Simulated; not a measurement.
# Na4HgP2, a composed functional: a self-consistent calculation at fixed positions

Program: an electronic-structure code (development build), plane waves with its own PAW datasets. The cell is strained, with displaced atoms. It was generated, and needn't be a real material.

## Input

Lengths are in Å, energies in eV and positions fractional. Keys for the starting density, mixing and convergence are left out.

```yaml
crystal:
  lattice:
    - [4.979104, 0.027746, -0.058005]
    - [-2.465523, 4.350933, -0.014579]
    - [-0.114265, -2.995103, 8.565896]
  atoms:
    - { symbol: Na, position: [0.219309, 0.420838, 0.595704] }
    - { symbol: Na, position: [0.717825, 0.52286, 0.384739] }
    - { symbol: Hg, position: [0.962094, 0.024832, 0.028604] }
    - { symbol: P, position: [0.076659, 0.190783, 0.301497] }
    - { symbol: P, position: [0.952492, 0.802176, 0.710202] }
    - { symbol: Na, position: [0.430182, 0.761555, 0.239612] }
    - { symbol: Na, position: [0.612308, 0.178157, 0.789553] }
kpoints:
  mp_grid: { grid: [4, 5, 2], shift: [0.5, 0.5, 0.0] }
magnetization:
  spin_polarized: false
scf:
  occupations: { method: fermi_dirac }
  lower_state_search: "off"
hamiltonian:
  pseudopotentials: { kind: paw }
  xc: { exchange: { rpbe: 0.86, slater: 0.14 }, correlation: pbe }
basis:
  ecutwfc: 420
```

## Result

- Free energy: -21215.1443 eV per cell, -3030.7349 eV per atom (its zero depends on the PAW datasets)
- Energy extrapolated to zero smearing: -21215.1428 eV per cell
- Valence electrons: 66
- k-points at the start of the run: 20
- Spin: not polarised

Electrons near each atom are the smooth valence density's integral over a sphere (radii in Å: Na 1.40, Hg 1.40, P 1.39). The spheres may overlap, only waves up to 11 Å⁻¹ are summed, and the values aren't ionic charges.

| Atom | Electrons |
|---|---|
| Na 1 | 8.36 |
| Na 2 | 8.33 |
| Hg 3 | 18.64 |
| P 4 | 4.58 |
| P 5 | 4.27 |
| Na 6 | 8.31 |
| Na 7 | 8.27 |

Long-wave Fourier components of the smooth valence density, as its integral over the cell times exp(-iG·r), in electrons:

| h k l | d, Å | Re | Im |
|---|---|---|---|
| 0 0 1 | 8.534 | 5.06 | -4.22 |
| 0 1 -1 | 4.316 | 16.0 | -2.15 |
| 0 0 2 | 4.267 | -1.41 | -2.00 |
| 1 0 0 | 4.262 | 8.56 | 4.78 |
| 1 -1 0 | 4.252 | 12.9 | 9.13 |
| 1 0 -1 | 4.152 | 11.7 | 4.74 |
| 0 1 0 | 4.106 | 7.15 | -4.12 |
| 1 -1 1 | 4.067 | 13.1 | -1.50 |
| 0 1 -2 | 3.639 | 3.76 | -0.21 |
| 1 -1 -1 | 3.589 | 1.26 | 10.4 |
| 1 0 1 | 3.546 | 10.3 | 5.48 |
| 1 0 -2 | 3.363 | 33.5 | 9.43 |
| 0 1 1 | 3.289 | 34.5 | 0.05 |
| 1 -1 2 | 3.278 | 33.8 | -2.89 |

This state isn't known to be the ground state.
